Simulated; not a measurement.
# O4ClBi2Dy, r2SCAN: a self-consistent calculation at fixed positions

Program: an electronic-structure code (development build), plane waves with its own PAW datasets. The cell matches entry 1526497 of the Crystallography Open Database, at 0.998 times its volume per atom.

## Input

Lengths are in Å, energies in eV and positions fractional. Keys for the starting density, mixing and convergence are left out.

```yaml
crystal:
  lattice:
    - [3.853047, 0.0, 0.0]
    - [0.0, 3.853047, 0.0]
    - [0.0, 0.0, 8.887573]
  atoms:
    - { symbol: O, position: [0.5, 0.0, 0.842] }
    - { symbol: O, position: [0.0, 0.5, 0.842] }
    - { symbol: O, position: [0.5, 0.0, 0.158] }
    - { symbol: O, position: [0.0, 0.5, 0.158] }
    - { symbol: Cl, position: [0.0, 0.0, 0.5] }
    - { symbol: Bi, position: [0.5, 0.5, 0.7187] }
    - { symbol: Bi, position: [0.5, 0.5, 0.2813] }
    - { symbol: Dy, position: [0.0, 0.0, 0.0] }
kpoints:
  mp_grid: { grid: [5, 5, 2], shift: [0.0, 0.0, 0.5] }
magnetization:
  spin_polarized: false
scf:
  occupations: { method: gaussian, width: 0.0162 }
  lower_state_search: standard
hamiltonian:
  pseudopotentials: { kind: paw }
  xc: r2scan
basis:
  ecutwfc: 500
```

## Result

- Free energy: -38800.0290 eV per cell, -4850.0036 eV per atom (its zero depends on the PAW datasets)
- Energy extrapolated to zero smearing: -38800.0260 eV per cell
- Valence electrons: 81
- k-points at the start of the run: 25 (the crystal's symmetry wasn't imposed)
- Spin: not polarised

Electrons near each atom are the smooth valence density's integral over a sphere (radii in Å: O 0.95, Cl 1.28, Bi 1.40, Dy 1.40). The spheres may overlap, only waves up to 11 Å⁻¹ are summed, and the values aren't ionic charges.

| Atom | Electrons |
|---|---|
| O 1 | 5.74 |
| O 2 | 5.74 |
| O 3 | 5.74 |
| O 4 | 5.74 |
| Cl 5 | 6.21 |
| Bi 6 | 12.74 |
| Bi 7 | 12.74 |
| Dy 8 | 17.83 |

Long-wave Fourier components of the smooth valence density, as its integral over the cell times exp(-iG·r), in electrons:

| h k l | d, Å | Re | Im |
|---|---|---|---|
| 0 0 1 | 8.888 | 19.6 | 0.00 |
| 0 0 2 | 4.444 | -7.53 | 0.00 |
| 0 1 0 | 3.853 | -0.04 | 0.00 |
| 0 1 1 | 3.535 | 13.4 | 0.00 |
| 0 1 -1 | 3.535 | 13.4 | 0.00 |
| 1 0 1 | 3.535 | 13.4 | 0.00 |
| 1 0 -1 | 3.535 | 13.4 | 0.00 |
| 0 0 3 | 2.962 | -0.11 | 0.00 |
| 0 1 2 | 2.911 | 29.7 | 0.00 |
| 0 1 -2 | 2.911 | 29.7 | 0.00 |
| 1 0 2 | 2.911 | 29.7 | 0.00 |
| 1 0 -2 | 2.911 | 29.7 | 0.00 |
| 1 1 0 | 2.724 | 11.8 | 0.00 |
| 1 -1 0 | 2.724 | 11.8 | 0.00 |

This state isn't known to be the ground state.
